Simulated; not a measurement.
# F11Hf2NbNa, a composed functional: a self-consistent calculation at fixed positions

Program: an electronic-structure code (development build), plane waves with its own PAW datasets. The cell is a known structure type with other elements put in, at an estimated volume. It was generated, and needn't be a real material.

## Input

Lengths are in Å, energies in eV and positions fractional. Keys for the starting density, mixing and convergence are left out.

```yaml
crystal:
  lattice:
    - [4.531603, 3.363987, 0.0]
    - [4.531603, -3.363987, 0.0]
    - [3.387748, 0.0, -6.915251]
  atoms:
    - { symbol: F, position: [0.26589, 0.26589, 0.89111] }
    - { symbol: F, position: [0.73411, 0.73411, 0.10889] }
    - { symbol: Hf, position: [0.50282, 0.50282, 0.7662] }
    - { symbol: Hf, position: [0.49718, 0.49718, 0.2338] }
    - { symbol: Nb, position: [0.0, 0.0, 0.5] }
    - { symbol: F, position: [0.5, 0.5, 0.5] }
    - { symbol: F, position: [0.22143, 0.80249, 0.69197] }
    - { symbol: F, position: [0.19751, 0.77857, 0.30803] }
    - { symbol: F, position: [0.77857, 0.19751, 0.30803] }
    - { symbol: F, position: [0.80249, 0.22143, 0.69197] }
    - { symbol: F, position: [0.33117, 0.66883, 0.0] }
    - { symbol: F, position: [0.66883, 0.33117, 0.0] }
    - { symbol: Na, position: [0.0, 0.0, 0.0] }
    - { symbol: F, position: [0.25288, 0.25288, 0.35132] }
    - { symbol: F, position: [0.74712, 0.74712, 0.64868] }
kpoints:
  mp_grid: { grid: [4, 4, 3], shift: [0.5, 0.5, 0.5] }
magnetization:
  spin_polarized: false
scf:
  occupations: { method: fermi_dirac }
  lower_state_search: "off"
hamiltonian:
  pseudopotentials: { kind: paw }
  xc: { exchange: r2scan, correlation: pbe }
basis:
  ecutwfc: 500
```

## Result

- Free energy: -46441.0430 eV per cell, -3096.0695 eV per atom (its zero depends on the PAW datasets)
- Energy extrapolated to zero smearing: -46440.8714 eV per cell
- Valence electrons: 151
- k-points at the start of the run: 16
- Spin: not polarised

Electrons near each atom are the smooth valence density's integral over a sphere (radii in Å: F 0.96, Hf 1.40, Nb 1.40, Na 1.40). The spheres may overlap, only waves up to 11 Å⁻¹ are summed, and the values aren't ionic charges.

| Atom | Electrons |
|---|---|
| F 1 | 6.82 |
| F 2 | 6.82 |
| Hf 3 | 24.52 |
| Hf 4 | 24.52 |
| Nb 5 | 11.66 |
| F 6 | 6.84 |
| F 7 | 6.84 |
| F 8 | 6.84 |
| F 9 | 6.84 |
| F 10 | 6.84 |
| F 11 | 6.83 |
| F 12 | 6.83 |
| Na 13 | 8.42 |
| F 14 | 6.84 |
| F 15 | 6.84 |

Long-wave Fourier components of the smooth valence density, as its integral over the cell times exp(-iG·r), in electrons:

| h k l | d, Å | Re | Im |
|---|---|---|---|
| 0 0 1 | 6.915 | 1.51 | 0.00 |
| 1 0 0 | 5.186 | -33.8 | 0.00 |
| 0 1 0 | 5.186 | -33.8 | 0.00 |
| 0 1 1 | 4.853 | -11.9 | 0.00 |
| 1 0 1 | 4.853 | -11.9 | 0.00 |
| 1 1 1 | 4.471 | 1.49 | 0.00 |
| 1 1 0 | 4.069 | 74.9 | 0.00 |
| 1 0 -1 | 3.683 | -5.47 | 0.00 |
| 0 1 -1 | 3.683 | -5.47 | 0.00 |
| 1 1 2 | 3.503 | -25.4 | 0.00 |
| 0 0 2 | 3.458 | -22.8 | 0.00 |
| 1 -1 0 | 3.364 | 54.2 | 0.00 |
| 0 1 2 | 3.341 | 56.7 | 0.00 |
| 1 0 2 | 3.341 | 56.7 | 0.00 |

This state isn't known to be the ground state.
